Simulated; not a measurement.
# Cs2Tm2Cd2Te6, r2SCAN +U: a self-consistent calculation at fixed positions

Program: an electronic-structure code (development build), plane waves with its own PAW datasets. The cell matches entry 4304180 of the Crystallography Open Database, at 0.964 times its volume per atom.

## Input

Lengths are in Å, energies in eV and positions fractional. Keys for the starting density, mixing and convergence are left out.

```yaml
crystal:
  lattice:
    - [2.20134507, 8.3094973, 0.0]
    - [2.20134507, -8.3094973, 0.0]
    - [0.0, 0.0, -11.55348079]
  atoms:
    - { symbol: Cs, position: [0.2519, 0.7481, 0.25] }
    - { symbol: Cs, position: [0.7481, 0.2519, 0.75] }
    - { symbol: Tm, position: [0.0, 0.0, 0.5], spin: 2.0 }
    - { symbol: Tm, position: [0.0, 0.0, 0.0], spin: 2.0 }
    - { symbol: Cd, position: [0.45906, 0.54094, 0.75] }
    - { symbol: Cd, position: [0.54094, 0.45906, 0.25] }
    - { symbol: Te, position: [0.37745, 0.62255, 0.54389] }
    - { symbol: Te, position: [0.62255, 0.37745, 0.04389] }
    - { symbol: Te, position: [0.62255, 0.37745, 0.45611] }
    - { symbol: Te, position: [0.37745, 0.62255, 0.95611] }
    - { symbol: Te, position: [0.06366, 0.93634, 0.75] }
    - { symbol: Te, position: [0.93634, 0.06366, 0.25] }
kpoints:
  mp_grid: { grid: [4, 4, 2], shift: [0.0, 0.0, 0.5] }
magnetization:
  spin_polarized: true
scf:
  occupations: { method: gaussian, width: 0.151 }
hamiltonian:
  pseudopotentials: { kind: paw }
  xc: r2scan
  hubbard:
    projectors: all-electron-ortho-atomic
    sites: [{ species: Tm, l: f, u: 3.82, j: 0.5 }]
basis:
  ecutwfc: 500
```

## Result

- Free energy: -95737.5073 eV per cell, -7978.1256 eV per atom (its zero depends on the PAW datasets)
- Energy extrapolated to zero smearing: -95737.5057 eV per cell
- Valence electrons: 200
- k-points at the start of the run: 16 (the crystal's symmetry wasn't imposed)
- Spin: collinear
- Total spin moment of the cell: about 4.0 μB

Electrons near each atom are the smooth valence density's integral over a sphere (radii in Å: Cs 1.40, Tm 1.40, Cd 1.40, Te 1.40). The spheres may overlap, only waves up to 11 Å⁻¹ are summed, and the values aren't ionic charges. The spin moments are the program's own, from other spheres that don't overlap.

| Atom | Electrons | Spin moment, μB |
|---|---|---|
| Cs 1 | 6.70 | 0.00 |
| Cs 2 | 6.70 | 0.00 |
| Tm 3 | 20.61 | 1.94 |
| Tm 4 | 20.61 | 1.94 |
| Cd 5 | 18.84 | 0.00 |
| Cd 6 | 18.84 | 0.00 |
| Te 7 | 14.24 | 0.01 |
| Te 8 | 14.24 | 0.01 |
| Te 9 | 14.24 | 0.01 |
| Te 10 | 14.24 | 0.01 |
| Te 11 | 14.28 | 0.01 |
| Te 12 | 14.28 | 0.01 |

Long-wave Fourier components of the smooth valence density, as its integral over the cell times exp(-iG·r), in electrons:

| h k l | d, Å | Re | Im |
|---|---|---|---|
| 1 -1 0 | 8.309 | 82.9 | 0.00 |
| 1 -1 1 | 6.746 | -12.7 | 0.00 |
| 1 -1 -1 | 6.746 | 12.7 | 0.00 |
| 0 0 2 | 5.777 | 11.5 | 0.00 |
| 1 -1 2 | 4.743 | 3.54 | 0.00 |
| 1 -1 -2 | 4.743 | 3.54 | 0.00 |
| 0 1 0 | 4.256 | -7.14 | 0.00 |
| 1 0 0 | 4.256 | -7.15 | 0.00 |
| 2 -2 0 | 4.155 | 14.1 | 0.00 |
| 0 1 1 | 3.994 | -16.6 | 0.00 |
| 0 1 -1 | 3.994 | 16.6 | 0.00 |
| 1 0 1 | 3.994 | 16.6 | 0.00 |
| 1 0 -1 | 3.994 | -16.6 | 0.00 |
| 2 -2 1 | 3.910 | -4.80 | 0.00 |

This state isn't known to be the ground state. An open f shell has many self-consistent states, and a run often ends in a higher one.
